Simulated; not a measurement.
# Pt2Nb, PBEsol with spin-orbit coupling: a self-consistent calculation at fixed positions

Program: an electronic-structure code (development build), plane waves with its own PAW datasets. The cell is strained, with displaced atoms. It was generated, and needn't be a real material.

## Input

Lengths are in Å, energies in eV and positions fractional. Keys for the starting density, mixing and convergence are left out.

```yaml
crystal:
  lattice:
    - [-0.042589, -0.001844, 3.864801]
    - [2.871095, -0.030176, -0.030193]
    - [1.411277, 4.188213, -1.949472]
  atoms:
    - { symbol: Pt, position: [0.326905, 0.518893, 0.707467] }
    - { symbol: Pt, position: [0.687009, 0.400617, 0.345702] }
    - { symbol: Nb, position: [0.969992, 0.021889, 0.960801], spin: 1, spin_axis: [0.29216, 0.86704, -0.40358] }
kpoints:
  mp_grid: { grid: [5, 7, 4], shift: [0.0, 0.5, 0.5] }
magnetization:
  noncollinear: true
  spin_orbit: true
scf:
  occupations: { method: fermi_dirac }
hamiltonian:
  pseudopotentials: { kind: paw_fr }
  xc: pbesol
basis:
  ecutwfc: 420
```

## Result

- Free energy: -29332.7997 eV per cell, -9777.5999 eV per atom (its zero depends on the PAW datasets)
- Energy extrapolated to zero smearing: -29332.7648 eV per cell
- Valence electrons: 49
- k-points at the start of the run: 140
- Spin: spinor wavefunctions, with every site's spin moment under 0.01 μB

Electrons near each atom are the smooth valence density's integral over a sphere (radii in Å: Pt 1.40, Nb 1.40). The spheres may overlap, only waves up to 11 Å⁻¹ are summed, and the values aren't ionic charges.

| Atom | Electrons |
|---|---|
| Pt 1 | 17.45 |
| Pt 2 | 17.25 |
| Nb 3 | 11.73 |

Long-wave Fourier components of the smooth valence density, as the integral over the cell of the density times exp(-iG·r), in electrons:

| h k l | d, Å | Re | Im |
|---|---|---|---|
| 0 0 1 | 4.202 | -2.56 | 4.14 |
| 1 0 -1 | 3.513 | -7.79 | -2.43 |
| 1 0 0 | 3.509 | -2.69 | 1.98 |
| 0 1 0 | 2.734 | -11.8 | -5.49 |
| 0 1 1 | 2.699 | 7.15 | 0.75 |
| 1 -1 -1 | 2.328 | 18.8 | -1.45 |
| 1 1 0 | 2.281 | 15.7 | 2.58 |
| 1 0 -2 | 2.269 | 18.7 | 2.91 |
| 1 0 1 | 2.267 | 19.3 | -1.31 |
| 0 0 2 | 2.101 | -4.87 | 4.95 |
| 1 -1 0 | 2.051 | 4.48 | 0.98 |
| 0 1 -1 | 2.026 | 11.9 | 2.40 |
| 1 -1 -2 | 2.022 | -6.67 | -1.07 |
| 1 1 -1 | 2.019 | 7.47 | 0.79 |

This state isn't known to be the ground state.
